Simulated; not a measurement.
# Co2Br2O2, a composed functional: a self-consistent calculation at fixed positions

Program: an electronic-structure code (development build), plane waves with its own PAW datasets. The cell is a known structure type with other elements put in, at an estimated volume. It was generated, and needn't be a real material.

## Input

Lengths are in Å, energies in eV and positions fractional. Keys for the starting density, mixing and convergence are left out.

```yaml
crystal:
  lattice:
    - [3.90612205, 0.0, 0.0]
    - [0.0, 8.18115523, 0.0]
    - [0.0, 0.0, 3.41217282]
  atoms:
    - { symbol: Co, position: [0.25, 0.11568, 0.75], spin: 3.0 }
    - { symbol: Co, position: [0.75, 0.88432, 0.25], spin: 3.0 }
    - { symbol: Br, position: [0.25, 0.33003, 0.25] }
    - { symbol: Br, position: [0.75, 0.66997, 0.75] }
    - { symbol: O, position: [0.25, 0.95168, 0.25] }
    - { symbol: O, position: [0.75, 0.04832, 0.75] }
kpoints:
  mp_grid: { grid: [5, 3, 5], shift: [0, 0, 0] }
magnetization:
  spin_polarized: true
scf:
  occupations: { method: fermi_dirac }
hamiltonian:
  pseudopotentials: { kind: paw }
  xc:
    exchange: pbe
    correlation: pbe
    exx: { coeff: 0.357, omega: 0.174 }
basis:
  ecutwfc: 420
```

## Result

- Free energy: -16953.8255 eV per cell, -2825.6376 eV per atom (its zero depends on the PAW datasets)
- Energy extrapolated to zero smearing: -16953.8255 eV per cell
- Valence electrons: 60
- k-points at the start of the run: 18
- Spin: collinear
- Total spin moment of the cell: about 8.0 μB

Electrons near each atom are the smooth valence density's integral over a sphere (radii in Å: Co 1.39, Br 1.40, O 0.95). The spheres may overlap, only waves up to 11 Å⁻¹ are summed, and the values aren't ionic charges. The spin moments are the program's own, from other spheres that don't overlap.

| Atom | Electrons | Spin moment, μB |
|---|---|---|
| Co 1 | 16.19 | 3.14 |
| Co 2 | 16.19 | 3.14 |
| Br 3 | 6.17 | 0.20 |
| Br 4 | 6.17 | 0.20 |
| O 5 | 5.69 | 0.47 |
| O 6 | 5.69 | 0.47 |

Long-wave Fourier components of the smooth valence density, as its integral over the cell times exp(-iG·r), in electrons:

| h k l | d, Å | Re | Im |
|---|---|---|---|
| 0 1 0 | 8.181 | 29.0 | 0.00 |
| 0 2 0 | 4.091 | 6.99 | 0.00 |
| 1 1 0 | 3.525 | -21.0 | 0.00 |
| 1 -1 0 | 3.525 | 21.0 | 0.00 |
| 0 1 1 | 3.149 | 13.8 | 0.00 |
| 0 1 -1 | 3.149 | -13.8 | 0.00 |
| 1 2 0 | 2.825 | -14.5 | 0.00 |
| 1 -2 0 | 2.825 | 14.5 | 0.00 |
| 0 3 0 | 2.727 | -3.50 | 0.00 |
| 0 2 1 | 2.620 | 30.8 | 0.00 |
| 0 2 -1 | 2.620 | -30.8 | 0.00 |
| 1 0 1 | 2.570 | 10.5 | 0.00 |
| 1 0 -1 | 2.570 | -10.5 | 0.00 |
| 1 1 1 | 2.452 | 10.7 | 0.00 |

This state isn't known to be the ground state.
